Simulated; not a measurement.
# Pb5Te6S2, r2SCAN: a self-consistent calculation at fixed positions

Program: an electronic-structure code (development build), plane waves with its own PAW datasets. The cell is a known structure type with other elements put in, then strained and with its atoms displaced. It was generated, and needn't be a real material.

## Input

Lengths are in Å, energies in eV and positions fractional. Keys for the starting density, mixing and convergence are left out.

```yaml
crystal:
  lattice:
    - [0.02357, 4.146965, 0.003742]
    - [6.815708, -2.0354, 0.000728]
    - [1.933131, -0.001342, -13.464364]
  atoms:
    - { symbol: Pb, position: [0.962347, 0.054951, 0.996799] }
    - { symbol: Te, position: [0.374066, 0.739648, 0.929548] }
    - { symbol: Te, position: [0.631842, 0.301528, 0.076094] }
    - { symbol: Te, position: [0.112409, 0.21076, 0.816197] }
    - { symbol: Te, position: [0.907062, 0.788223, 0.17453] }
    - { symbol: Pb, position: [0.147443, 0.309039, 0.554388] }
    - { symbol: Pb, position: [0.886051, 0.737059, 0.449965] }
    - { symbol: Pb, position: [0.227889, 0.372831, 0.246274] }
    - { symbol: Pb, position: [0.766864, 0.554402, 0.75446] }
    - { symbol: S, position: [0.255479, 0.470883, 0.401129] }
    - { symbol: S, position: [0.764964, 0.470524, 0.593452] }
    - { symbol: Te, position: [0.355021, 0.798784, 0.649923] }
    - { symbol: Te, position: [0.595575, 0.176983, 0.377161] }
kpoints:
  mp_grid: { grid: [5, 3, 2], shift: [0.0, 0.0, 0.5] }
magnetization:
  spin_polarized: false
scf:
  occupations: { method: fermi_dirac, width: 0.0521 }
  lower_state_search: "off"
hamiltonian:
  pseudopotentials: { kind: paw }
  xc: r2scan
basis:
  ecutwfc: 500
```

## Result

- Free energy: -103379.2174 eV per cell, -7952.2475 eV per atom (its zero depends on the PAW datasets)
- Energy extrapolated to zero smearing: -103379.1724 eV per cell
- Valence electrons: 178
- k-points at the start of the run: 15
- Spin: not polarised

Electrons near each atom are the smooth valence density's integral over a sphere (radii in Å: Pb 1.40, Te 1.40, S 1.32). The spheres may overlap, only waves up to 11 Å⁻¹ are summed, and the values aren't ionic charges.

| Atom | Electrons |
|---|---|
| Pb 1 | 12.13 |
| Te 2 | 13.96 |
| Te 3 | 14.09 |
| Te 4 | 14.17 |
| Te 5 | 14.00 |
| Pb 6 | 12.41 |
| Pb 7 | 11.96 |
| Pb 8 | 12.15 |
| Pb 9 | 12.14 |
| S 10 | 5.78 |
| S 11 | 5.84 |
| Te 12 | 14.12 |
| Te 13 | 14.15 |

Long-wave Fourier components of the smooth valence density, as its integral over the cell times exp(-iG·r), in electrons:

| h k l | d, Å | Re | Im |
|---|---|---|---|
| 0 0 1 | 13.465 | 0.11 | 2.08 |
| 0 1 0 | 6.758 | -11.7 | -8.21 |
| 0 0 2 | 6.732 | 5.96 | -0.80 |
| 0 1 1 | 6.416 | 2.66 | -3.43 |
| 0 1 -1 | 5.724 | 25.8 | 2.03 |
| 0 1 2 | 5.149 | 22.9 | 5.44 |
| 0 0 3 | 4.488 | 0.11 | -6.36 |
| 0 1 -2 | 4.464 | 2.86 | -7.28 |
| 0 1 3 | 4.010 | -1.50 | 0.24 |
| 1 0 0 | 3.977 | 10.4 | -2.54 |
| 1 -1 0 | 3.952 | 9.91 | -0.37 |
| 1 0 1 | 3.856 | 14.5 | 4.43 |
| 1 -1 -1 | 3.837 | 20.1 | 10.0 |
| 1 0 -1 | 3.773 | -11.3 | 3.68 |

This state isn't known to be the ground state.
